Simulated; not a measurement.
# F8Li4Cs4, revPBE: a self-consistent calculation at fixed positions

Program: an electronic-structure code (development build), plane waves with its own PAW datasets. The cell is strained, with displaced atoms. It was generated, and needn't be a real material.

## Input

Lengths are in Å, energies in eV and positions fractional. Keys for the starting density, mixing and convergence are left out.

```yaml
crystal:
  lattice:
    - [5.975947, -0.038909, 0.15396]
    - [3.025652, -5.920905, -0.045311]
    - [-0.094543, -0.17261, -8.183974]
  atoms:
    - { symbol: F, position: [0.671073, 0.663524, 0.751552] }
    - { symbol: F, position: [0.339196, 0.318894, 0.257127] }
    - { symbol: Li, position: [0.469129, 0.583661, 0.636803] }
    - { symbol: Li, position: [0.956497, 0.590732, 0.862354] }
    - { symbol: Li, position: [0.552165, 0.411396, 0.353155] }
    - { symbol: Li, position: [0.042004, 0.409199, 0.130136] }
    - { symbol: Cs, position: [0.662079, 0.180043, 0.920218] }
    - { symbol: Cs, position: [0.150359, 0.17564, 0.574815] }
    - { symbol: Cs, position: [0.327449, 0.824457, 0.069995] }
    - { symbol: Cs, position: [0.843513, 0.815833, 0.428718] }
    - { symbol: F, position: [0.156603, 0.689633, 0.751955] }
    - { symbol: F, position: [0.857869, 0.306134, 0.246144] }
    - { symbol: F, position: [0.622689, 0.275611, 0.573959] }
    - { symbol: F, position: [0.122564, 0.278017, 0.929869] }
    - { symbol: F, position: [0.386843, 0.712318, 0.417923] }
    - { symbol: F, position: [0.87199, 0.738396, 0.073745] }
kpoints:
  mp_grid: { grid: [4, 3, 3], shift: [0.5, 0.0, 0.0] }
magnetization:
  spin_polarized: false
scf:
  occupations: { method: fermi_dirac }
  lower_state_search: "off"
hamiltonian:
  pseudopotentials: { kind: paw }
  xc: revpbe
basis:
  ecutwfc: 420
```

## Result

- Free energy: -30032.2023 eV per cell, -1877.0126 eV per atom (its zero depends on the PAW datasets)
- Energy extrapolated to zero smearing: -30032.2023 eV per cell
- Valence electrons: 104
- k-points at the start of the run: 18
- Spin: not polarised

Electrons near each atom are the smooth valence density's integral over a sphere (radii in Å: F 0.96, Li 1.40, Cs 1.40). The spheres may overlap, only waves up to 11 Å⁻¹ are summed, and the values aren't ionic charges.

| Atom | Electrons |
|---|---|
| F 1 | 6.74 |
| F 2 | 6.72 |
| Li 3 | 4.03 |
| Li 4 | 4.20 |
| Li 5 | 4.04 |
| Li 6 | 4.10 |
| Cs 7 | 6.73 |
| Cs 8 | 6.72 |
| Cs 9 | 6.73 |
| Cs 10 | 6.72 |
| F 11 | 6.71 |
| F 12 | 6.72 |
| F 13 | 6.73 |
| F 14 | 6.73 |
| F 15 | 6.73 |
| F 16 | 6.72 |

Long-wave Fourier components of the smooth valence density, as its integral over the cell times exp(-iG·r), in electrons:

| h k l | d, Å | Re | Im |
|---|---|---|---|
| 0 0 1 | 8.173 | 0.37 | 0.07 |
| 0 1 0 | 5.897 | -12.6 | -0.43 |
| 1 1 0 | 5.359 | 1.23 | -0.33 |
| 1 0 0 | 5.299 | 1.62 | 0.57 |
| 0 1 1 | 4.881 | -5.86 | -0.22 |
| 0 1 -1 | 4.689 | 7.65 | 0.93 |
| 1 0 -1 | 4.557 | 13.5 | -0.65 |
| 1 1 -1 | 4.512 | -13.7 | -0.34 |
| 1 1 1 | 4.452 | -13.6 | 0.37 |
| 1 0 1 | 4.344 | 11.4 | -0.33 |
| 0 0 2 | 4.087 | -0.35 | 0.86 |
| 0 1 2 | 3.427 | 12.2 | -1.03 |
| 1 0 -2 | 3.321 | -1.94 | 1.37 |
| 1 2 0 | 3.305 | -1.01 | 1.49 |

This state isn't known to be the ground state.
